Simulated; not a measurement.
# Na2Be2O6, PBE: a self-consistent calculation at fixed positions

Program: an electronic-structure code (development build), plane waves with its own PAW datasets. The cell is a known structure type with other elements put in, at an estimated volume. It was generated, and needn't be a real material.

## Input

Lengths are in Å, energies in eV and positions fractional. Keys for the starting density, mixing and convergence are left out.

```yaml
crystal:
  lattice:
    - [5.256721, 0.0, 0.0]
    - [-2.62836, 4.552455, 0.0]
    - [-2.62836, 1.517485, 4.718591]
  atoms:
    - { symbol: Na, position: [0.2806, 0.7194, 0.8418] }
    - { symbol: Na, position: [0.7806, 0.2194, 0.3418] }
    - { symbol: Be, position: [0.999, 0.001, 0.997] }
    - { symbol: Be, position: [0.499, 0.501, 0.497] }
    - { symbol: O, position: [0.11001, 0.28051, 0.1875] }
    - { symbol: O, position: [0.71949, 0.642, 0.1875] }
    - { symbol: O, position: [0.358, 0.88999, 0.1875] }
    - { symbol: O, position: [0.21949, 0.38999, 0.6875] }
    - { symbol: O, position: [0.858, 0.78051, 0.6875] }
    - { symbol: O, position: [0.61001, 0.142, 0.6875] }
kpoints:
  mp_grid: { grid: [4, 4, 4], shift: [0.0, 0.0, 0.5] }
magnetization:
  spin_polarized: false
scf:
  occupations: { method: gaussian, width: 0.0995 }
  lower_state_search: "off"
hamiltonian:
  pseudopotentials: { kind: paw }
  xc: pbe
basis:
  ecutwfc: 420
```

## Result

- Free energy: -6551.0254 eV per cell, -655.1025 eV per atom (its zero depends on the PAW datasets)
- Energy extrapolated to zero smearing: -6550.9656 eV per cell
- Valence electrons: 58
- k-points at the start of the run: 10
- Spin: not polarised

Electrons near each atom are the smooth valence density's integral over a sphere (radii in Å: Na 1.40, Be 1.31, O 0.95). The spheres may overlap, only waves up to 11 Å⁻¹ are summed, and the values aren't ionic charges.

| Atom | Electrons |
|---|---|
| Na 1 | 8.83 |
| Na 2 | 8.83 |
| Be 3 | 1.86 |
| Be 4 | 1.86 |
| O 5 | 5.38 |
| O 6 | 5.38 |
| O 7 | 5.38 |
| O 8 | 5.38 |
| O 9 | 5.38 |
| O 10 | 5.38 |

Long-wave Fourier components of the smooth valence density, as its integral over the cell times exp(-iG·r), in electrons:

| h k l | d, Å | Re | Im |
|---|---|---|---|
| 0 1 1 | 3.829 | -8.27 | 7.57 |
| 1 0 -1 | 3.829 | -8.27 | -7.57 |
| 1 -1 0 | 3.829 | -8.27 | 7.57 |
| 0 1 -1 | 2.794 | 6.48 | 10.1 |
| 1 0 1 | 2.794 | 6.48 | -10.1 |
| 1 -1 -2 | 2.794 | 6.48 | 10.1 |
| 1 -2 -1 | 2.628 | 1.91 | 0.00 |
| 1 1 0 | 2.628 | 1.91 | 0.00 |
| 2 -1 -1 | 2.628 | 1.91 | 0.00 |
| 0 0 2 | 2.359 | -19.7 | -4.40 |
| 1 -2 0 | 2.296 | -15.4 | -6.35 |
| 1 -2 -2 | 2.296 | 15.4 | -6.35 |
| 1 1 1 | 2.296 | -15.4 | -6.35 |
| 1 1 -1 | 2.296 | 15.4 | -6.35 |

This state isn't known to be the ground state.
